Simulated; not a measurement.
# Br2N2La2, PBE: a self-consistent calculation at fixed positions

Program: an electronic-structure code (development build), plane waves with its own PAW datasets. The cell is a known structure type with other elements put in, then strained and with its atoms displaced. It was generated, and needn't be a real material.

## Input

Lengths are in Å, energies in eV and positions fractional. Keys for the starting density, mixing and convergence are left out.

```yaml
crystal:
  lattice:
    - [3.950975, 0.018833, 0.013222]
    - [0.018833, 3.920454, -0.002435]
    - [0.026492, -0.004879, 7.958956]
  atoms:
    - { symbol: Br, position: [0.500406, 0.993552, 0.652204] }
    - { symbol: Br, position: [0.98364, 0.504355, 0.341312] }
    - { symbol: "N", position: [0.970175, 0.973123, 0.980345] }
    - { symbol: "N", position: [0.530867, 0.437205, 0.960136] }
    - { symbol: La, position: [0.501438, 0.983775, 0.123532] }
    - { symbol: La, position: [0.01592, 0.464998, 0.840143] }
kpoints:
  mp_grid: { grid: [5, 5, 3], shift: [0.0, 0.5, 0.0] }
magnetization:
  spin_polarized: false
scf:
  occupations: { method: fermi_dirac }
  lower_state_search: "off"
hamiltonian:
  pseudopotentials: { kind: paw }
  xc: pbe
basis:
  ecutwfc: 420
```

## Result

- Free energy: -18840.2062 eV per cell, -3140.0344 eV per atom (its zero depends on the PAW datasets)
- Energy extrapolated to zero smearing: -18840.1332 eV per cell
- Valence electrons: 46
- k-points at the start of the run: 38
- Spin: not polarised

Electrons near each atom are the smooth valence density's integral over a sphere (radii in Å: Br 1.40, N 1.02, La 1.40). The spheres may overlap, only waves up to 11 Å⁻¹ are summed, and the values aren't ionic charges.

| Atom | Electrons |
|---|---|
| Br 1 | 6.11 |
| Br 2 | 6.08 |
| N 3 | 4.91 |
| N 4 | 4.92 |
| La 5 | 8.55 |
| La 6 | 8.69 |

Long-wave Fourier components of the smooth valence density, as its integral over the cell times exp(-iG·r), in electrons:

| h k l | d, Å | Re | Im |
|---|---|---|---|
| 0 0 1 | 7.959 | 14.1 | 2.99 |
| 0 0 2 | 3.979 | 2.08 | 2.35 |
| 1 0 0 | 3.951 | -0.01 | 1.47 |
| 0 1 0 | 3.920 | 0.35 | -1.28 |
| 1 0 1 | 3.548 | -0.16 | 2.33 |
| 1 0 -1 | 3.529 | -1.20 | -0.31 |
| 0 1 -1 | 3.519 | -0.42 | 0.93 |
| 0 1 1 | 3.515 | 2.75 | -3.27 |
| 1 0 2 | 2.813 | -1.85 | 12.1 |
| 1 1 0 | 2.796 | -5.84 | 0.73 |
| 0 1 -2 | 2.795 | 0.68 | 11.8 |
| 1 0 -2 | 2.794 | -1.19 | -9.52 |
| 0 1 2 | 2.791 | 3.83 | -12.3 |
| 1 -1 0 | 2.770 | -5.72 | -0.46 |

This state isn't known to be the ground state.
